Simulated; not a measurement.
# La2Pd2K2B6, r2SCAN: a self-consistent calculation at fixed positions

Program: an electronic-structure code (development build), plane waves with its own PAW datasets. The cell is a known structure type with other elements put in, at an estimated volume. It was generated, and needn't be a real material.

## Input

Lengths are in Å, energies in eV and positions fractional. Keys for the starting density, mixing and convergence are left out.

```yaml
crystal:
  lattice:
    - [0.0, 3.910083, 0.0]
    - [6.587076, -1.955041, 0.0]
    - [1.969675, 0.0, -7.033733]
  atoms:
    - { symbol: La, position: [0.65026, 0.30052, 0.91728] }
    - { symbol: La, position: [0.34974, 0.69948, 0.08272] }
    - { symbol: Pd, position: [0.00608, 0.01216, 0.22541] }
    - { symbol: Pd, position: [0.99392, 0.98784, 0.77459] }
    - { symbol: K, position: [0.35744, 0.71488, 0.5652] }
    - { symbol: K, position: [0.64256, 0.28512, 0.4348] }
    - { symbol: B, position: [0.8345, 0.669, 0.8642] }
    - { symbol: B, position: [0.1655, 0.331, 0.1358] }
    - { symbol: B, position: [0.4941, 0.9882, 0.797] }
    - { symbol: B, position: [0.5059, 0.0118, 0.203] }
    - { symbol: B, position: [0.151, 0.302, 0.7138] }
    - { symbol: B, position: [0.849, 0.698, 0.2862] }
kpoints:
  mp_grid: { grid: [5, 3, 3], shift: [0.5, 0.0, 0.0] }
magnetization:
  spin_polarized: false
scf:
  occupations: { method: gaussian, width: 0.014 }
  lower_state_search: "off"
hamiltonian:
  pseudopotentials: { kind: paw }
  xc: r2scan
basis:
  ecutwfc: 500
```

## Result

- Free energy: -30511.4424 eV per cell, -2542.6202 eV per atom (its zero depends on the PAW datasets)
- Energy extrapolated to zero smearing: -30511.4418 eV per cell
- Valence electrons: 94
- k-points at the start of the run: 23
- Spin: not polarised

Electrons near each atom are the smooth valence density's integral over a sphere (radii in Å: La 1.40, Pd 1.40, K 1.40, B 1.15). The spheres may overlap, only waves up to 11 Å⁻¹ are summed, and the values aren't ionic charges.

| Atom | Electrons |
|---|---|
| La 1 | 8.77 |
| La 2 | 8.77 |
| Pd 3 | 18.14 |
| Pd 4 | 18.14 |
| K 5 | 8.03 |
| K 6 | 8.03 |
| B 7 | 2.79 |
| B 8 | 2.79 |
| B 9 | 3.12 |
| B 10 | 3.12 |
| B 11 | 2.75 |
| B 12 | 2.75 |

Long-wave Fourier components of the smooth valence density, as its integral over the cell times exp(-iG·r), in electrons:

| h k l | d, Å | Re | Im |
|---|---|---|---|
| 0 0 1 | 7.034 | 10.1 | 0.00 |
| 0 1 0 | 6.343 | 24.5 | 0.00 |
| 0 1 1 | 5.507 | 3.95 | 0.00 |
| 0 1 -1 | 4.183 | 3.90 | 0.00 |
| 1 0 0 | 3.737 | 13.1 | 0.00 |
| 1 -1 0 | 3.737 | 13.1 | 0.00 |
| 0 0 2 | 3.517 | -17.8 | 0.00 |
| 0 1 2 | 3.502 | -17.8 | 0.00 |
| 1 0 1 | 3.414 | 4.17 | 0.00 |
| 1 -1 -1 | 3.414 | 4.18 | 0.00 |
| 0 2 1 | 3.237 | 1.90 | 0.00 |
| 1 -1 1 | 3.196 | 5.57 | 0.00 |
| 1 0 -1 | 3.196 | 5.55 | 0.00 |
| 0 2 0 | 3.171 | 6.37 | 0.00 |

This state isn't known to be the ground state.
